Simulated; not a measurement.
# YbGaSi, r2SCAN: a self-consistent calculation at fixed positions

Program: an electronic-structure code (development build), plane waves with its own PAW datasets. The cell is a crystal's, with a point defect. It was generated, and needn't be a real material.

## Input

Lengths are in Å, energies in eV and positions fractional. Keys for the starting density, mixing and convergence are left out.

```yaml
crystal:
  lattice:
    - [1.96083, 3.270851, 0.020553]
    - [-1.85334, 3.208791, -0.04684]
    - [0.073306, -0.016509, 4.277444]
  atoms:
    - { symbol: Yb, position: [0.987955, 0.977, 0.992979] }
    - { symbol: Ga, position: [0.321845, 0.390464, 0.491783] }
    - { symbol: Si, position: [0.672687, 0.665399, 0.497011] }
  symmetry: { detect: false, time_reversal: true }
kpoints:
  mp_grid: { grid: [5, 6, 4], shift: [0.5, 0.0, 0.0] }
magnetization:
  spin_polarized: true
scf:
  occupations: { method: fermi_dirac }
  lower_state_search: "off"
hamiltonian:
  pseudopotentials: { kind: paw }
  xc: r2scan
basis:
  ecutwfc: 500
```

## Result

- Free energy: -18235.9184 eV per cell, -6078.6395 eV per atom (its zero depends on the PAW datasets)
- Energy extrapolated to zero smearing: -18235.8679 eV per cell
- Valence electrons: 41
- k-points at the start of the run: 62
- Spin: collinear, with every site's spin moment under 0.01 μB

Electrons near each atom are the smooth valence density's integral over a sphere (radii in Å: Yb 1.40, Ga 1.40, Si 1.40). The spheres may overlap, only waves up to 11 Å⁻¹ are summed, and the values aren't ionic charges.

| Atom | Electrons |
|---|---|
| Yb 1 | 22.13 |
| Ga 2 | 12.96 |
| Si 3 | 4.07 |

Long-wave Fourier components of the smooth valence density, as the integral over the cell of the density times exp(-iG·r), in electrons:

| h k l | d, Å | Re | Im |
|---|---|---|---|
| 0 0 1 | 4.275 | 6.59 | 0.27 |
| 1 0 0 | 3.333 | 12.4 | -6.08 |
| 1 1 0 | 3.238 | 13.8 | 11.9 |
| 0 1 0 | 3.238 | 8.89 | -2.37 |
| 1 0 1 | 2.663 | 18.8 | 9.00 |
| 0 1 -1 | 2.625 | 22.2 | 5.90 |
| 1 0 -1 | 2.596 | 19.3 | 7.20 |
| 1 1 -1 | 2.592 | 16.6 | -5.05 |
| 1 1 1 | 2.571 | 17.0 | -3.55 |
| 0 1 1 | 2.540 | 20.8 | 7.79 |
| 0 0 2 | 2.138 | 20.0 | 1.87 |
| 2 1 0 | 1.906 | 17.1 | 1.89 |
| 1 -1 0 | 1.905 | 17.2 | 1.99 |
| 1 2 0 | 1.852 | 15.2 | 0.02 |

This state isn't known to be the ground state.
